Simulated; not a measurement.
# PbRb2Cl6, a composed functional: a self-consistent calculation at fixed positions

Program: an electronic-structure code (development build), plane waves with its own PAW datasets. The cell is a slab in vacuum. It was generated, and needn't be a real material.

## Input

Lengths are in Å, energies in eV and positions fractional. Keys for the starting density, mixing and convergence are left out.

```yaml
crystal:
  lattice:
    - [7.244845, 0.0, 0.0]
    - [-0.142913, -7.312293, 0.0]
    - [0.0, 0.0, 19.99841858]
  atoms:
    - { symbol: Pb, position: [0.390406, 0.653092, 0.5529618] }
    - { symbol: Rb, position: [0.396301, 0.15561, 0.42503361] }
    - { symbol: Rb, position: [0.866158, 0.64228, 0.42675933] }
    - { symbol: Cl, position: [0.631732, 0.407677, 0.5715538] }
    - { symbol: Cl, position: [0.876293, 0.131537, 0.44361927] }
    - { symbol: Cl, position: [0.117419, 0.884653, 0.5457607] }
    - { symbol: Cl, position: [0.403735, 0.617573, 0.43265662] }
    - { symbol: Cl, position: [0.5773, 0.898779, 0.56591743] }
    - { symbol: Cl, position: [0.139656, 0.364252, 0.57496639] }
kpoints:
  mp_grid: { grid: [3, 3, 1], shift: [0.0, 0.5, 0.0] }
magnetization:
  spin_polarized: false
scf:
  occupations: { method: fermi_dirac }
  lower_state_search: "off"
hamiltonian:
  pseudopotentials: { kind: paw }
  xc:
    exchange: { pbe: { weight: 1.0, kappa: 0.543, mu: 0.1375 } }
    correlation: pbesol
efield:
  axis: 3
  dipole_correction: true
basis:
  ecutwfc: 420
```

## Result

- Free energy: -24605.1627 eV per cell, -2733.9070 eV per atom (its zero depends on the PAW datasets)
- Energy extrapolated to zero smearing: -24605.1553 eV per cell
- Valence electrons: 74
- k-points at the start of the run: 5
- Spin: not polarised

Electrons near each atom are the smooth valence density's integral over a sphere (radii in Å: Pb 1.40, Rb 1.40, Cl 1.28). The spheres may overlap, only waves up to 11 Å⁻¹ are summed, and the values aren't ionic charges.

| Atom | Electrons |
|---|---|
| Pb 1 | 12.09 |
| Rb 2 | 7.42 |
| Rb 3 | 7.42 |
| Cl 4 | 6.10 |
| Cl 5 | 6.11 |
| Cl 6 | 6.09 |
| Cl 7 | 6.24 |
| Cl 8 | 6.25 |
| Cl 9 | 6.03 |

Long-wave Fourier components of the smooth valence density, as its integral over the cell times exp(-iG·r), in electrons:

| h k l | d, Å | Re | Im |
|---|---|---|---|
| 0 0 1 | 19.998 | -66.8 | 2.45 |
| 0 0 2 | 9.999 | 47.6 | -4.70 |
| 0 1 0 | 7.312 | -7.36 | 8.62 |
| 1 0 0 | 7.244 | -11.8 | -7.18 |
| 0 1 1 | 6.868 | 4.02 | -10.9 |
| 0 1 -1 | 6.868 | 8.71 | -5.86 |
| 1 0 1 | 6.811 | 13.9 | 3.84 |
| 1 0 -1 | 6.811 | 7.42 | 9.63 |
| 0 0 3 | 6.666 | -22.3 | 6.55 |
| 0 1 2 | 5.902 | 0.84 | 11.8 |
| 0 1 -2 | 5.902 | -8.34 | 3.23 |
| 1 0 2 | 5.866 | -13.3 | -0.23 |
| 1 0 -2 | 5.866 | -1.51 | -10.8 |
| 1 -1 0 | 5.197 | 1.71 | 8.38 |

This state isn't known to be the ground state.
